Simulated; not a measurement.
# ClYb2O, r2SCAN: a self-consistent calculation at fixed positions

Program: an electronic-structure code (development build), plane waves with its own PAW datasets. The system is an isolated atom, molecule or cluster in a periodic box.

## Input

Lengths are in Å, energies in eV and positions fractional. Keys for the starting density, mixing and convergence are left out.

```yaml
crystal:
  lattice:
    - [14.282024, 0.0, 0.0]
    - [0.0, 14.140589, 0.0]
    - [0.0, 0.0, 14.28665]
  atoms:
    - { symbol: Cl, position: [0.585722591, 0.581578974, 0.504459748] }
    - { symbol: Yb, position: [0.414277409, 0.564792977, 0.585856728] }
    - { symbol: Yb, position: [0.514550512, 0.418515014, 0.414143272] }
    - { symbol: O, position: [0.492552084, 0.418421026, 0.578082954] }
kpoints:
  mp_grid: { grid: [1, 1, 1], shift: [0.0, 0.0, 0.0] }
magnetization:
  spin_polarized: false
scf:
  occupations: { method: fermi_dirac }
  lower_state_search: standard
hamiltonian:
  pseudopotentials: { kind: paw }
  xc: r2scan
basis:
  ecutwfc: 500
```

## Result

- Free energy: -29263.6546 eV per cell, -7315.9136 eV per atom (its zero depends on the PAW datasets)
- Energy extrapolated to zero smearing: -29263.5178 eV per cell
- Valence electrons: 61
- k-points at the start of the run: 1
- Spin: not polarised

Electrons near each atom are the smooth valence density's integral over a sphere (radii in Å: Cl 1.28, Yb 1.40, O 0.95). The spheres may overlap, only waves up to 11 Å⁻¹ are summed, and the values aren't ionic charges.

| Atom | Electrons |
|---|---|
| Cl 1 | 6.22 |
| Yb 2 | 21.98 |
| Yb 3 | 21.96 |
| O 4 | 5.49 |

Long-wave Fourier components of the smooth valence density, as its integral over the cell times exp(-iG·r), in electrons:

| h k l | d, Å | Re | Im |
|---|---|---|---|
| 0 0 1 | 14.287 | -52.4 | 3.18 |
| 1 0 0 | 14.282 | -55.3 | -6.44 |
| 0 1 0 | 14.141 | -53.1 | -1.87 |
| 1 0 1 | 10.101 | 54.4 | 3.43 |
| 1 0 -1 | 10.101 | 40.5 | 6.53 |
| 0 1 1 | 10.050 | 36.9 | -2.06 |
| 0 1 -1 | 10.050 | 54.3 | 4.41 |
| 1 1 0 | 10.049 | 51.7 | 9.66 |
| 1 -1 0 | 10.049 | 44.5 | 2.50 |
| 1 1 1 | 8.219 | -42.4 | -4.03 |
| 1 1 -1 | 8.219 | -45.8 | -10.9 |
| 1 -1 1 | 8.219 | -52.5 | -1.97 |
| 1 -1 -1 | 8.219 | -24.4 | -2.15 |
| 0 0 2 | 7.143 | 30.5 | -5.47 |

This state isn't known to be the ground state.
